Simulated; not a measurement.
# Te4CdAl2, a composed functional: a self-consistent calculation at fixed positions

Program: an electronic-structure code (development build), plane waves with its own PAW datasets. The cell is strained, with displaced atoms. It was generated, and needn't be a real material.

## Input

Lengths are in Å, energies in eV and positions fractional. Keys for the starting density, mixing and convergence are left out.

```yaml
crystal:
  lattice:
    - [-0.095366, 6.079443, -0.118314]
    - [5.936977, -0.095366, -0.064983]
    - [2.986804, 3.112203, -6.202039]
  atoms:
    - { symbol: Te, position: [0.369388, 0.384792, 0.765978] }
    - { symbol: Te, position: [0.623621, 0.148823, 0.243927] }
    - { symbol: Te, position: [0.864934, 0.851326, 0.761206] }
    - { symbol: Te, position: [0.099625, 0.630273, 0.253765] }
    - { symbol: Cd, position: [0.003381, 0.001346, 0.004233] }
    - { symbol: Al, position: [0.75417, 0.281605, 0.482521] }
    - { symbol: Al, position: [0.521261, 0.50881, 0.000197] }
kpoints:
  mp_grid: { grid: [4, 4, 3], shift: [0.5, 0.5, 0.0] }
magnetization:
  spin_polarized: false
scf:
  occupations: { method: cold, width: 0.0852 }
  lower_state_search: "off"
hamiltonian:
  pseudopotentials: { kind: paw }
  xc: { exchange: rpw86, correlation: lyp }
basis:
  ecutwfc: 420
```

## Result

- Free energy: -37507.7720 eV per cell, -5358.2531 eV per atom (its zero depends on the PAW datasets)
- Energy extrapolated to zero smearing: -37507.7720 eV per cell
- Valence electrons: 90
- k-points at the start of the run: 24
- Spin: not polarised

Electrons near each atom are the smooth valence density's integral over a sphere (radii in Å: Te 1.40, Cd 1.40, Al 1.40). The spheres may overlap, only waves up to 11 Å⁻¹ are summed, and the values aren't ionic charges.

| Atom | Electrons |
|---|---|
| Te 1 | 14.29 |
| Te 2 | 14.31 |
| Te 3 | 14.32 |
| Te 4 | 14.38 |
| Cd 5 | 19.05 |
| Al 6 | 2.20 |
| Al 7 | 2.36 |

Long-wave Fourier components of the smooth valence density, as the integral over the cell of the density times exp(-iG·r), in electrons:

| h k l | d, Å | Re | Im |
|---|---|---|---|
| 0 0 1 | 6.106 | 20.4 | -0.76 |
| 1 0 1 | 5.526 | 16.1 | -3.56 |
| 0 1 1 | 5.385 | 12.9 | -0.48 |
| 1 0 0 | 5.354 | 16.7 | 3.28 |
| 0 1 0 | 5.290 | 12.0 | -0.71 |
| 1 -1 0 | 4.315 | 16.3 | -4.65 |
| 1 1 1 | 4.177 | 15.9 | -1.16 |
| 1 -1 1 | 3.543 | 14.4 | 42.2 |
| 1 1 2 | 3.519 | 14.9 | -43.9 |
| 1 -1 -1 | 3.505 | 22.0 | -42.0 |
| 1 0 2 | 3.445 | 14.0 | -1.28 |
| 0 1 2 | 3.393 | 15.4 | -3.75 |
| 1 1 0 | 3.380 | 14.1 | 40.4 |
| 0 1 -1 | 3.322 | 16.2 | 0.90 |

This state isn't known to be the ground state.
